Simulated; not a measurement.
# SnSi2, r2SCAN: a self-consistent calculation at fixed positions

Program: an electronic-structure code (development build), plane waves with its own PAW datasets. The cell is a known structure type with other elements put in, then strained and with its atoms displaced. It was generated, and needn't be a real material.

## Input

Lengths are in Å, energies in eV and positions fractional. Keys for the starting density, mixing and convergence are left out.

```yaml
crystal:
  lattice:
    - [2.40738, 3.950387, 0.039477]
    - [-2.058805, 3.749137, 0.016465]
    - [0.018996, 0.026661, 3.503186]
  atoms:
    - { symbol: Sn, position: [0.000687, 0.998822, 0.003678] }
    - { symbol: Si, position: [0.328749, 0.33848, 0.510476] }
    - { symbol: Si, position: [0.652953, 0.674303, 0.510339] }
kpoints:
  mp_grid: { grid: [5, 5, 5], shift: [0.0, 0.0, 0.0] }
magnetization:
  spin_polarized: false
scf:
  occupations: { method: tetrahedron }
  lower_state_search: "off"
hamiltonian:
  pseudopotentials: { kind: paw }
  xc: r2scan
basis:
  ecutwfc: 500
```

## Result

- Free energy: -7314.7161 eV per cell, -2438.2387 eV per atom (its zero depends on the PAW datasets)
- Valence electrons: 22
- k-points at the start of the run: 63
- Spin: not polarised

Electrons near each atom are the smooth valence density's integral over a sphere (radii in Å: Sn 1.40, Si 1.40). The spheres may overlap, only waves up to 11 Å⁻¹ are summed, and the values aren't ionic charges.

| Atom | Electrons |
|---|---|
| Sn 1 | 12.14 |
| Si 2 | 3.18 |
| Si 3 | 3.17 |

Long-wave Fourier components of the smooth valence density, as its integral over the cell times exp(-iG·r), in electrons:

| h k l | d, Å | Re | Im |
|---|---|---|---|
| 1 0 0 | 4.011 | 7.97 | -0.16 |
| 1 1 0 | 3.838 | 7.99 | 0.00 |
| 0 1 0 | 3.709 | 7.83 | 0.14 |
| 0 0 1 | 3.503 | 6.12 | -0.01 |
| 1 0 1 | 2.660 | 7.97 | -0.20 |
| 1 0 -1 | 2.618 | 7.79 | 0.21 |
| 1 1 1 | 2.606 | 7.68 | -0.17 |
| 1 1 -1 | 2.569 | 7.54 | 0.23 |
| 0 1 -1 | 2.548 | 7.47 | 0.22 |
| 0 1 1 | 2.545 | 7.45 | -0.17 |
| 2 1 0 | 2.310 | 6.79 | 0.04 |
| 1 -1 0 | 2.226 | 6.29 | -0.03 |
| 1 2 0 | 2.137 | 5.79 | 0.05 |
| 2 0 0 | 2.006 | 5.35 | -0.04 |

This state isn't known to be the ground state.
